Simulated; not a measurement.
# O4Cr2Li2, a composed functional: a self-consistent calculation at fixed positions

Program: an electronic-structure code (development build), plane waves with its own PAW datasets. The cell is a known structure type with other elements put in, at an estimated volume. It was generated, and needn't be a real material.

## Input

Lengths are in Å, energies in eV and positions fractional. Keys for the starting density, mixing and convergence are left out.

```yaml
crystal:
  lattice:
    - [0.0, 4.94173, 0.0]
    - [-1.426558, 0.823622, 4.747761]
    - [1.426558, 0.823622, 4.747761]
  atoms:
    - { symbol: O, position: [0.3866, 0.8402, 0.8402], spin: 0.0 }
    - { symbol: O, position: [0.8866, 0.3402, 0.3402], spin: 0.0 }
    - { symbol: O, position: [0.1134, 0.6598, 0.6598], spin: 0.0 }
    - { symbol: O, position: [0.6134, 0.1598, 0.1598], spin: 0.0 }
    - { symbol: Cr, position: [0.0, 0.0, 0.0], spin: 3.0 }
    - { symbol: Cr, position: [0.5, 0.5, 0.5], spin: -3.0 }
    - { symbol: Li, position: [0.25, 0.25, 0.25], spin: 0.0 }
    - { symbol: Li, position: [0.75, 0.75, 0.75], spin: 0.0 }
kpoints:
  mp_grid: { grid: [4, 7, 7], shift: [0.0, 0.0, 0.0] }
magnetization:
  spin_polarized: true
scf:
  occupations: { method: fermi_dirac }
hamiltonian:
  pseudopotentials: { kind: paw }
  xc: { exchange: r2scan, correlation: pbesol }
basis:
  ecutwfc: 500
```

## Result

- Free energy: -9466.2562 eV per cell, -1183.2820 eV per atom (its zero depends on the PAW datasets)
- Energy extrapolated to zero smearing: -9466.2561 eV per cell
- Valence electrons: 58
- k-points at the start of the run: 60
- Spin: collinear
- Total spin moment of the cell: about 0.0 μB

Electrons near each atom are the smooth valence density's integral over a sphere (radii in Å: O 0.95, Cr 1.40, Li 1.40). The spheres may overlap, only waves up to 11 Å⁻¹ are summed, and the values aren't ionic charges. The spin moments are the program's own, from other spheres that don't overlap.

| Atom | Electrons | Spin moment, μB |
|---|---|---|
| O 1 | 5.67 | 0.01 |
| O 2 | 5.67 | -0.01 |
| O 3 | 5.67 | -0.01 |
| O 4 | 5.67 | 0.01 |
| Cr 5 | 13.11 | 2.65 |
| Cr 6 | 13.11 | -2.65 |
| Li 7 | 5.43 | 0.00 |
| Li 8 | 5.43 | 0.00 |

Long-wave Fourier components of the smooth valence density, as its integral over the cell times exp(-iG·r), in electrons:

| h k l | d, Å | Re | Im |
|---|---|---|---|
| 0 1 1 | 4.748 | 9.01 | 0.00 |
| 1 0 1 | 2.434 | 14.7 | 0.00 |
| 1 1 0 | 2.434 | 14.7 | 0.00 |
| 2 0 0 | 2.434 | 14.7 | 0.00 |
| 0 2 2 | 2.374 | 9.34 | 0.00 |
| 1 0 -1 | 2.334 | 4.73 | 0.00 |
| 1 -1 0 | 2.334 | 4.73 | 0.00 |
| 2 1 1 | 2.334 | 4.73 | 0.00 |
| 1 1 2 | 2.030 | 26.9 | 0.00 |
| 1 2 1 | 2.030 | 26.9 | 0.00 |
| 2 -1 -1 | 2.030 | 26.8 | 0.00 |
| 1 -2 -1 | 1.867 | 16.6 | 0.00 |
| 1 -1 -2 | 1.867 | 16.6 | 0.00 |
| 2 2 2 | 1.867 | 16.6 | 0.00 |

This state isn't known to be the ground state.
